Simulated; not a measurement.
# Pt4Ge4Tb4, a composed functional +U: a self-consistent calculation at fixed positions

Program: an electronic-structure code (development build), plane waves with its own PAW datasets. The cell is a known structure type with other elements put in, at an estimated volume. It was generated, and needn't be a real material.

## Input

Lengths are in Å, energies in eV and positions fractional. Keys for the starting density, mixing and convergence are left out.

```yaml
crystal:
  lattice:
    - [7.33821918, 0.0, 0.0]
    - [0.0, 4.51307099, 0.0]
    - [0.0, 0.0, 7.61356839]
  atoms:
    - { symbol: Pt, position: [0.1973, 0.25, 0.0908] }
    - { symbol: Pt, position: [0.3027, 0.75, 0.5908] }
    - { symbol: Pt, position: [0.6973, 0.25, 0.4092] }
    - { symbol: Pt, position: [0.8027, 0.75, 0.9092] }
    - { symbol: Ge, position: [0.3205, 0.25, 0.4156] }
    - { symbol: Ge, position: [0.1795, 0.75, 0.9156] }
    - { symbol: Ge, position: [0.8205, 0.25, 0.0844] }
    - { symbol: Ge, position: [0.6795, 0.75, 0.5844] }
    - { symbol: Tb, position: [0.9934, 0.25, 0.6914] }
    - { symbol: Tb, position: [0.5066, 0.75, 0.1914] }
    - { symbol: Tb, position: [0.4934, 0.25, 0.8086] }
    - { symbol: Tb, position: [0.0066, 0.75, 0.3086] }
kpoints:
  mp_grid: { grid: [3, 4, 3], shift: [0.5, 0.0, 0.5] }
magnetization:
  spin_polarized: false
scf:
  occupations: { method: fermi_dirac }
hamiltonian:
  pseudopotentials: { kind: paw }
  xc: { exchange: { rpw86: 0.36, b88: 0.64 }, correlation: lyp }
  hubbard:
    projectors: all-electron-ortho-atomic
    sites: [{ species: Tb, l: f, u_eff: 5.78 }]
basis:
  ecutwfc: 420
```

## Result

- Free energy: -107400.8900 eV per cell, -8950.0742 eV per atom (its zero depends on the PAW datasets)
- Energy extrapolated to zero smearing: -107400.6864 eV per cell
- Valence electrons: 204
- k-points at the start of the run: 19 (the crystal's symmetry wasn't imposed)
- Spin: not polarised

Electrons near each atom are the smooth valence density's integral over a sphere (radii in Å: Pt 1.40, Ge 1.40, Tb 1.40). The spheres may overlap, only waves up to 11 Å⁻¹ are summed, and the values aren't ionic charges.

| Atom | Electrons |
|---|---|
| Pt 1 | 17.05 |
| Pt 2 | 17.05 |
| Pt 3 | 17.05 |
| Pt 4 | 17.05 |
| Ge 5 | 13.08 |
| Ge 6 | 13.08 |
| Ge 7 | 13.08 |
| Ge 8 | 13.08 |
| Tb 9 | 16.75 |
| Tb 10 | 16.75 |
| Tb 11 | 16.75 |
| Tb 12 | 16.75 |

Eigenvalues of the Hubbard occupation matrices (for one spin):

- Tb 9 4f: 0.01 0.02 0.09 1.00 1.00 1.00 1.00
- Tb 10 4f: 0.01 0.02 0.09 1.00 1.00 1.00 1.00
- Tb 11 4f: 0.01 0.02 0.09 1.00 1.00 1.00 1.00
- Tb 12 4f: 0.01 0.02 0.09 1.00 1.00 1.00 1.00

Long-wave Fourier components of the smooth valence density, as its integral over the cell times exp(-iG·r), in electrons:

| h k l | d, Å | Re | Im |
|---|---|---|---|
| 1 0 1 | 5.284 | 12.2 | 0.00 |
| 1 0 -1 | 5.284 | 12.2 | 0.00 |
| 0 1 1 | 3.882 | -0.05 | 0.00 |
| 0 1 -1 | 3.882 | 0.05 | 0.00 |
| 0 0 2 | 3.807 | 3.11 | 0.00 |
| 2 0 0 | 3.669 | -15.0 | 0.00 |
| 1 1 1 | 3.432 | -7.12 | 0.00 |
| 1 1 -1 | 3.432 | -7.12 | 0.00 |
| 1 -1 1 | 3.432 | 7.12 | 0.00 |
| 1 -1 -1 | 3.432 | 7.12 | 0.00 |
| 1 0 2 | 3.379 | -7.51 | 0.00 |
| 1 0 -2 | 3.379 | 7.51 | 0.00 |
| 2 0 1 | 3.305 | -3.49 | 0.00 |
| 2 0 -1 | 3.305 | 3.49 | 0.00 |

This state isn't known to be the ground state.
